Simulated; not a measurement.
# B4Pd3Ir4, PBE +U: a self-consistent calculation at fixed positions

Program: an electronic-structure code (development build), plane waves with its own PAW datasets. The cell is a crystal's, with a point defect. It was generated, and needn't be a real material.

## Input

Lengths are in Å, energies in eV and positions fractional. Keys for the starting density, mixing and convergence are left out.

```yaml
crystal:
  lattice:
    - [-0.02767, 4.470726, 3.395825]
    - [-0.053136, -4.40104, 3.303511]
    - [5.109501, -0.020135, -3.41149]
  atoms:
    - { symbol: B, position: [0.701073, 0.31419, 0.982919] }
    - { symbol: B, position: [0.354672, 0.744168, 0.04157] }
    - { symbol: B, position: [0.478698, 0.594504, 0.531925] }
    - { symbol: B, position: [0.059511, 0.951489, 0.464286] }
    - { symbol: Pd, position: [0.858584, 0.543328, 0.7309] }
    - { symbol: Pd, position: [0.872681, 0.060902, 0.76296] }
    - { symbol: Pd, position: [0.275027, 0.108883, 0.223967] }
    - { symbol: Ir, position: [0.648509, 0.612673, 0.267854] }
    - { symbol: Ir, position: [0.348622, 0.375451, 0.726956] }
    - { symbol: Ir, position: [0.134291, 0.603683, 0.226975] }
    - { symbol: Ir, position: [0.361771, 0.897811, 0.766007] }
kpoints:
  mp_grid: { grid: [4, 4, 4], shift: [0.0, 0.5, 0.5] }
magnetization:
  spin_polarized: false
scf:
  occupations: { method: fermi_dirac }
  lower_state_search: "off"
hamiltonian:
  pseudopotentials: { kind: paw }
  xc: pbe
  hubbard: { projectors: atomic, sites: [{ species: Pd, l: d, u_eff: 1.45 }] }
basis:
  ecutwfc: 420
```

## Result

- Free energy: -69284.5266 eV per cell, -6298.5933 eV per atom (its zero depends on the PAW datasets)
- Energy extrapolated to zero smearing: -69284.4444 eV per cell
- Valence electrons: 134
- k-points at the start of the run: 32
- Spin: not polarised

Electrons near each atom are the smooth valence density's integral over a sphere (radii in Å: B 1.15, Pd 1.40, Ir 1.40). The spheres may overlap, only waves up to 11 Å⁻¹ are summed, and the values aren't ionic charges.

| Atom | Electrons |
|---|---|
| B 1 | 3.14 |
| B 2 | 3.08 |
| B 3 | 3.18 |
| B 4 | 3.11 |
| Pd 5 | 17.40 |
| Pd 6 | 17.42 |
| Pd 7 | 17.41 |
| Ir 8 | 16.25 |
| Ir 9 | 16.26 |
| Ir 10 | 16.26 |
| Ir 11 | 16.24 |

Eigenvalues of the Hubbard occupation matrices (for one spin):

- Pd 5 4d: 0.92 0.95 0.96 0.97 0.99
- Pd 6 4d: 0.92 0.95 0.96 0.97 0.98
- Pd 7 4d: 0.92 0.95 0.96 0.97 0.99

Long-wave Fourier components of the smooth valence density, as its integral over the cell times exp(-iG·r), in electrons:

| h k l | d, Å | Re | Im |
|---|---|---|---|
| 0 0 1 | 5.068 | 1.76 | 14.9 |
| 1 0 -1 | 4.797 | 15.6 | -7.70 |
| 0 1 -1 | 4.736 | -5.45 | -11.0 |
| 1 0 0 | 4.734 | -0.23 | -13.6 |
| 0 1 0 | 4.647 | -9.17 | 6.42 |
| 1 -1 0 | 4.435 | 7.08 | -13.6 |
| 1 1 -1 | 3.348 | 6.76 | -9.61 |
| 1 -1 1 | 3.348 | -18.6 | -5.71 |
| 1 -1 -1 | 3.327 | 2.70 | 6.69 |
| 1 0 -2 | 2.885 | 4.65 | 8.94 |
| 0 1 -2 | 2.878 | 7.52 | -8.15 |
| 1 0 1 | 2.844 | -12.3 | 1.23 |
| 1 1 -2 | 2.825 | 9.94 | 1.35 |
| 0 1 1 | 2.818 | 11.4 | 4.80 |

This state isn't known to be the ground state.
